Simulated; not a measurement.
# N8, BLYP: a self-consistent calculation at fixed positions

Program: an electronic-structure code (development build), plane waves with its own PAW datasets. The cell matches entry 9008571 of the Crystallography Open Database, at 1.000 times its volume per atom.

## Input

Lengths are in Å, energies in eV and positions fractional. Keys for the starting density, mixing and convergence are left out.

```yaml
crystal:
  lattice:
    - [5.644, 0.0, 0.0]
    - [0.0, 5.644, 0.0]
    - [0.0, 0.0, 5.644]
  atoms:
    - { symbol: "N", position: [0.054, 0.054, 0.054] }
    - { symbol: "N", position: [0.446, 0.946, 0.554] }
    - { symbol: "N", position: [0.554, 0.446, 0.946] }
    - { symbol: "N", position: [0.946, 0.554, 0.446] }
    - { symbol: "N", position: [0.946, 0.946, 0.946] }
    - { symbol: "N", position: [0.554, 0.054, 0.446] }
    - { symbol: "N", position: [0.446, 0.554, 0.054] }
    - { symbol: "N", position: [0.054, 0.446, 0.554] }
kpoints:
  mp_grid: { grid: [3, 3, 3], shift: [0.0, 0.0, 0.0] }
magnetization:
  spin_polarized: false
scf:
  occupations: { method: fermi_dirac }
  lower_state_search: "off"
hamiltonian:
  pseudopotentials: { kind: paw }
  xc: blyp
basis:
  ecutwfc: 420
```

## Result

- Free energy: -3083.4181 eV per cell, -385.4273 eV per atom (its zero depends on the PAW datasets)
- Energy extrapolated to zero smearing: -3083.4181 eV per cell
- Valence electrons: 40
- k-points at the start of the run: 4
- Spin: not polarised

Electrons near each atom are the smooth valence density's integral over a sphere (radii in Å: N 1.02). The spheres may overlap, only waves up to 11 Å⁻¹ are summed, and the values aren't ionic charges.

| Atom | Electrons |
|---|---|
| N 1 | 5.70 |
| N 2 | 5.70 |
| N 3 | 5.70 |
| N 4 | 5.70 |
| N 5 | 5.70 |
| N 6 | 5.70 |
| N 7 | 5.70 |
| N 8 | 5.70 |

Long-wave Fourier components of the smooth valence density, as its integral over the cell times exp(-iG·r), in electrons:

| h k l | d, Å | Re | Im |
|---|---|---|---|
| 1 1 1 | 3.259 | 23.0 | 0.00 |
| 1 1 -1 | 3.259 | 23.0 | 0.00 |
| 1 -1 1 | 3.259 | 23.0 | 0.00 |
| 1 -1 -1 | 3.259 | 23.0 | 0.00 |
| 0 0 2 | 2.822 | 18.9 | 0.00 |
| 0 2 0 | 2.822 | 18.9 | 0.00 |
| 2 0 0 | 2.822 | 18.9 | 0.00 |
| 0 2 1 | 2.524 | -4.99 | 0.00 |
| 0 2 -1 | 2.524 | 4.99 | 0.00 |
| 1 0 2 | 2.524 | -4.99 | 0.00 |
| 1 0 -2 | 2.524 | 4.99 | 0.00 |
| 2 1 0 | 2.524 | -4.99 | 0.00 |
| 2 -1 0 | 2.524 | 4.99 | 0.00 |
| 1 1 2 | 2.304 | -4.13 | 0.00 |

This state isn't known to be the ground state.
